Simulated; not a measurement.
# Co2S2C, PBE: a self-consistent calculation at fixed positions

Program: an electronic-structure code (development build), plane waves with its own PAW datasets. The cell is a known structure type with other elements put in, at an estimated volume. It was generated, and needn't be a real material.

## Input

Lengths are in Å, energies in eV and positions fractional. Keys for the starting density, mixing and convergence are left out.

```yaml
crystal:
  lattice:
    - [3.14217823, 0.0, 0.0]
    - [-1.57108912, 2.7212086, 0.0]
    - [0.0, 0.0, 8.21541655]
  atoms:
    - { symbol: Co, position: [0.3333, 0.6667, 0.141], spin: 3, spin_axis: [1.0, 0.0, 0.0] }
    - { symbol: Co, position: [0.6667, 0.3333, 0.859], spin: 3, spin_axis: [-0.5, 0.86602, 0.0] }
    - { symbol: S, position: [0.3333, 0.6667, 0.667] }
    - { symbol: S, position: [0.6667, 0.3333, 0.333] }
    - { symbol: C, position: [0.0, 0.0, 0.0] }
kpoints:
  mp_grid: { grid: [7, 7, 3], shift: [0.0, 0.0, 0.0] }
magnetization:
  noncollinear: true
  spin_orbit: false
scf:
  occupations: { method: fermi_dirac }
hamiltonian:
  pseudopotentials: { kind: paw }
  xc: pbe
basis:
  ecutwfc: 420
```

## Result

- Free energy: -12305.3039 eV per cell, -2461.0608 eV per atom (its zero depends on the PAW datasets)
- Energy extrapolated to zero smearing: -12305.2225 eV per cell
- Valence electrons: 50
- k-points at the start of the run: 44
- Spin: spinor wavefunctions, with every site's spin moment under 0.01 μB

Electrons near each atom are the smooth valence density's integral over a sphere (radii in Å: Co 1.39, S 1.32, C 1.06). The spheres may overlap, only waves up to 11 Å⁻¹ are summed, and the values aren't ionic charges.

| Atom | Electrons |
|---|---|
| Co 1 | 16.78 |
| Co 2 | 16.78 |
| S 3 | 5.12 |
| S 4 | 5.12 |
| C 5 | 3.55 |

Long-wave Fourier components of the smooth valence density, as its integral over the cell times exp(-iG·r), in electrons:

| h k l | d, Å | Re | Im |
|---|---|---|---|
| 0 0 1 | 8.215 | 18.9 | 0.00 |
| 0 0 2 | 4.108 | -6.57 | 0.00 |
| 0 0 3 | 2.739 | -14.9 | 0.00 |
| 0 1 0 | 2.721 | -12.0 | 0.00 |
| 1 0 0 | 2.721 | -12.0 | 0.00 |
| 1 -1 0 | 2.721 | -12.0 | 0.00 |
| 0 1 1 | 2.583 | 8.16 | 0.00 |
| 0 1 -1 | 2.583 | -17.1 | 0.00 |
| 1 0 1 | 2.583 | -17.1 | 0.00 |
| 1 0 -1 | 2.583 | 8.16 | 0.00 |
| 1 -1 1 | 2.583 | 8.15 | 0.00 |
| 1 -1 -1 | 2.583 | -17.1 | 0.00 |
| 0 1 2 | 2.269 | 24.0 | 0.00 |
| 0 1 -2 | 2.269 | -15.6 | 0.00 |

This state isn't known to be the ground state.
